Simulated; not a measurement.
# S4Ni4, PBE: a self-consistent calculation at fixed positions

Program: an electronic-structure code (development build), plane waves with its own PAW datasets. The cell is a crystal's, with a point defect. It was generated, and needn't be a real material.

## Input

Lengths are in Å, energies in eV and positions fractional. Keys for the starting density, mixing and convergence are left out.

```yaml
crystal:
  lattice:
    - [5.10864, 3.088834, 0.152145]
    - [-1.678449, 3.046518, -0.041361]
    - [3.544394, 0.033788, 5.463214]
  atoms:
    - { symbol: S, position: [0.003071, 0.037385, 0.024212] }
    - { symbol: Ni, position: [0.516039, 0.579282, 0.978444] }
    - { symbol: Ni, position: [0.210317, 0.819638, 0.537417] }
    - { symbol: Ni, position: [0.776626, 0.26742, 0.471712] }
    - { symbol: Ni, position: [0.042936, 0.708735, 0.277897] }
    - { symbol: S, position: [0.525041, 0.17682, 0.262466] }
    - { symbol: S, position: [0.508146, 0.781999, 0.740452] }
    - { symbol: S, position: [0.936116, 0.393448, 0.719271] }
kpoints:
  mp_grid: { grid: [4, 6, 4], shift: [0.0, 0.5, 0.0] }
magnetization:
  spin_polarized: false
scf:
  occupations: { method: fermi_dirac }
  lower_state_search: "off"
hamiltonian:
  pseudopotentials: { kind: paw }
  xc: pbe
basis:
  ecutwfc: 420
```

## Result

- Free energy: -26965.3269 eV per cell, -3370.6659 eV per atom (its zero depends on the PAW datasets)
- Energy extrapolated to zero smearing: -26965.2135 eV per cell
- Valence electrons: 96
- k-points at the start of the run: 48
- Spin: not polarised

Electrons near each atom are the smooth valence density's integral over a sphere (radii in Å: S 1.32, Ni 1.38). The spheres may overlap, only waves up to 11 Å⁻¹ are summed, and the values aren't ionic charges.

| Atom | Electrons |
|---|---|
| S 1 | 5.29 |
| Ni 2 | 18.27 |
| Ni 3 | 17.82 |
| Ni 4 | 18.40 |
| Ni 5 | 17.87 |
| S 6 | 5.32 |
| S 7 | 5.90 |
| S 8 | 5.61 |

Long-wave Fourier components of the smooth valence density, as its integral over the cell times exp(-iG·r), in electrons:

| h k l | d, Å | Re | Im |
|---|---|---|---|
| 0 0 1 | 5.360 | -15.6 | -9.13 |
| 1 0 1 | 5.327 | -20.3 | -12.4 |
| 1 0 0 | 5.098 | 5.91 | 0.17 |
| 0 1 -1 | 3.330 | -16.1 | 5.40 |
| 0 1 0 | 3.281 | -9.17 | 17.0 |
| 1 0 2 | 3.137 | -24.5 | 2.29 |
| 1 1 0 | 3.057 | 37.9 | -3.39 |
| 1 0 -1 | 2.997 | -19.7 | 13.8 |
| 2 0 1 | 2.979 | 30.5 | -8.59 |
| 1 -1 1 | 2.949 | 24.6 | 21.9 |
| 0 0 2 | 2.680 | 19.7 | 5.23 |
| 2 0 2 | 2.663 | -23.6 | 8.50 |
| 1 1 1 | 2.660 | 7.29 | -2.91 |
| 1 1 -1 | 2.651 | -30.7 | -4.71 |

This state isn't known to be the ground state.
